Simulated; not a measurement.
# Cs2Cr2Cl6, PBE: a self-consistent calculation at fixed positions

Program: an electronic-structure code (development build), plane waves with its own PAW datasets. The cell matches entry 1524914 of the Crystallography Open Database, at 1.017 times its volume per atom.

## Input

Lengths are in Å, energies in eV and positions fractional. Keys for the starting density, mixing and convergence are left out.

```yaml
crystal:
  lattice:
    - [3.648976, 6.320212, 0.0]
    - [-3.648976, 6.320212, 0.0]
    - [0.0, 0.0, 6.259985]
  atoms:
    - { symbol: Cs, position: [0.3333, 0.3334, 0.75] }
    - { symbol: Cs, position: [0.6666, 0.6667, 0.25] }
    - { symbol: Cr, position: [0.0, 0.0, 0.0014] }
    - { symbol: Cr, position: [0.0, 0.0, 0.5014] }
    - { symbol: Cl, position: [0.1572, 0.6856, 0.2772] }
    - { symbol: Cl, position: [0.3144, 0.8428, 0.7772] }
    - { symbol: Cl, position: [0.1572, 0.1572, 0.2772] }
    - { symbol: Cl, position: [0.8428, 0.3144, 0.7772] }
    - { symbol: Cl, position: [0.6856, 0.1572, 0.2772] }
    - { symbol: Cl, position: [0.8428, 0.8428, 0.7772] }
kpoints:
  mp_grid: { grid: [3, 3, 3], shift: [0.0, 0.0, 0.5] }
magnetization:
  spin_polarized: false
scf:
  occupations: { method: gaussian, width: 0.1689 }
  lower_state_search: "off"
hamiltonian:
  pseudopotentials: { kind: paw }
  xc: pbe
basis:
  ecutwfc: 420
```

## Result

- Free energy: -24584.5993 eV per cell, -2458.4599 eV per atom (its zero depends on the PAW datasets)
- Energy extrapolated to zero smearing: -24584.4242 eV per cell
- Valence electrons: 88
- k-points at the start of the run: 10
- Spin: not polarised

Electrons near each atom are the smooth valence density's integral over a sphere (radii in Å: Cs 1.40, Cr 1.40, Cl 1.28). The spheres may overlap, only waves up to 11 Å⁻¹ are summed, and the values aren't ionic charges.

| Atom | Electrons |
|---|---|
| Cs 1 | 6.68 |
| Cs 2 | 6.68 |
| Cr 3 | 13.05 |
| Cr 4 | 13.05 |
| Cl 5 | 6.22 |
| Cl 6 | 6.22 |
| Cl 7 | 6.21 |
| Cl 8 | 6.22 |
| Cl 9 | 6.22 |
| Cl 10 | 6.21 |

Long-wave Fourier components of the smooth valence density, as its integral over the cell times exp(-iG·r), in electrons:

| h k l | d, Å | Re | Im |
|---|---|---|---|
| 1 1 0 | 6.320 | 26.9 | 0.00 |
| 0 1 0 | 6.320 | 26.8 | 0.00 |
| 1 0 0 | 6.320 | 26.8 | 0.00 |
| 1 1 1 | 4.448 | -1.41 | -1.34 |
| 1 1 -1 | 4.448 | 1.41 | -1.34 |
| 0 1 1 | 4.448 | 1.41 | 1.33 |
| 0 1 -1 | 4.448 | -1.41 | 1.34 |
| 1 0 1 | 4.448 | 1.41 | 1.34 |
| 1 0 -1 | 4.448 | -1.41 | 1.33 |
| 1 2 0 | 3.649 | 20.5 | 0.00 |
| 2 1 0 | 3.649 | 20.5 | 0.00 |
| 1 -1 0 | 3.649 | 20.5 | 0.01 |
| 2 2 0 | 3.160 | 4.85 | 0.00 |
| 0 2 0 | 3.160 | 4.85 | 0.00 |

This state isn't known to be the ground state.
